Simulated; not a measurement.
# F5Cr2K2, PBE: a self-consistent calculation at fixed positions

Program: an electronic-structure code (development build), plane waves with its own PAW datasets. The cell is a crystal's, with a point defect. It was generated, and needn't be a real material.

## Input

Lengths are in Å, energies in eV and positions fractional. Keys for the starting density, mixing and convergence are left out.

```yaml
crystal:
  lattice:
    - [-0.394505, 5.762757, 0.034767]
    - [2.757319, 2.899955, 4.384375]
    - [2.691331, 2.844504, -4.304774]
  atoms:
    - { symbol: F, position: [0.946874, 0.269263, 0.25587] }
    - { symbol: F, position: [0.044802, 0.745388, 0.761992] }
    - { symbol: F, position: [0.47966, 0.228216, 0.792434] }
    - { symbol: F, position: [0.481323, 0.795131, 0.244984] }
    - { symbol: F, position: [0.567485, 0.718885, 0.725375] }
    - { symbol: Cr, position: [0.502971, 0.504584, 0.505678] }
    - { symbol: K, position: [0.006652, 0.252211, 0.747028] }
    - { symbol: K, position: [0.987315, 0.757505, 0.284055] }
    - { symbol: Cr, position: [0.497508, 0.986398, 0.99151] }
kpoints:
  mp_grid: { grid: [4, 4, 4], shift: [0.0, 0.0, 0.5] }
magnetization:
  spin_polarized: false
scf:
  occupations: { method: fermi_dirac }
  lower_state_search: "off"
hamiltonian:
  pseudopotentials: { kind: paw }
  xc: pbe
basis:
  ecutwfc: 420
```

## Result

- Free energy: -13873.2756 eV per cell, -1541.4751 eV per atom (its zero depends on the PAW datasets)
- Energy extrapolated to zero smearing: -13872.9979 eV per cell
- Valence electrons: 81
- k-points at the start of the run: 32
- Spin: not polarised

Electrons near each atom are the smooth valence density's integral over a sphere (radii in Å: F 0.96, Cr 1.40, K 1.40). The spheres may overlap, only waves up to 11 Å⁻¹ are summed, and the values aren't ionic charges.

| Atom | Electrons |
|---|---|
| F 1 | 6.71 |
| F 2 | 6.70 |
| F 3 | 6.71 |
| F 4 | 6.70 |
| F 5 | 6.76 |
| Cr 6 | 13.44 |
| K 7 | 7.83 |
| K 8 | 7.83 |
| Cr 9 | 13.64 |

Long-wave Fourier components of the smooth valence density, as its integral over the cell times exp(-iG·r), in electrons:

| h k l | d, Å | Re | Im |
|---|---|---|---|
| 0 1 0 | 4.876 | 0.64 | 7.32 |
| 1 1 0 | 4.830 | -1.79 | -7.98 |
| 0 0 1 | 4.804 | -0.46 | 7.12 |
| 1 0 1 | 4.773 | -0.16 | -7.48 |
| 0 1 -1 | 4.344 | 16.6 | -0.58 |
| 1 0 0 | 4.252 | -15.7 | 1.61 |
| 1 1 1 | 3.958 | -26.9 | -0.85 |
| 1 -1 1 | 3.042 | -13.6 | 4.34 |
| 1 1 -1 | 3.035 | -13.1 | 2.96 |
| 1 2 0 | 2.955 | -23.6 | -0.30 |
| 0 1 1 | 2.914 | 22.7 | -3.33 |
| 1 0 2 | 2.897 | -22.1 | 0.49 |
| 2 1 1 | 2.881 | 24.5 | 3.39 |
| 0 2 -1 | 2.610 | -7.66 | 6.31 |

This state isn't known to be the ground state.
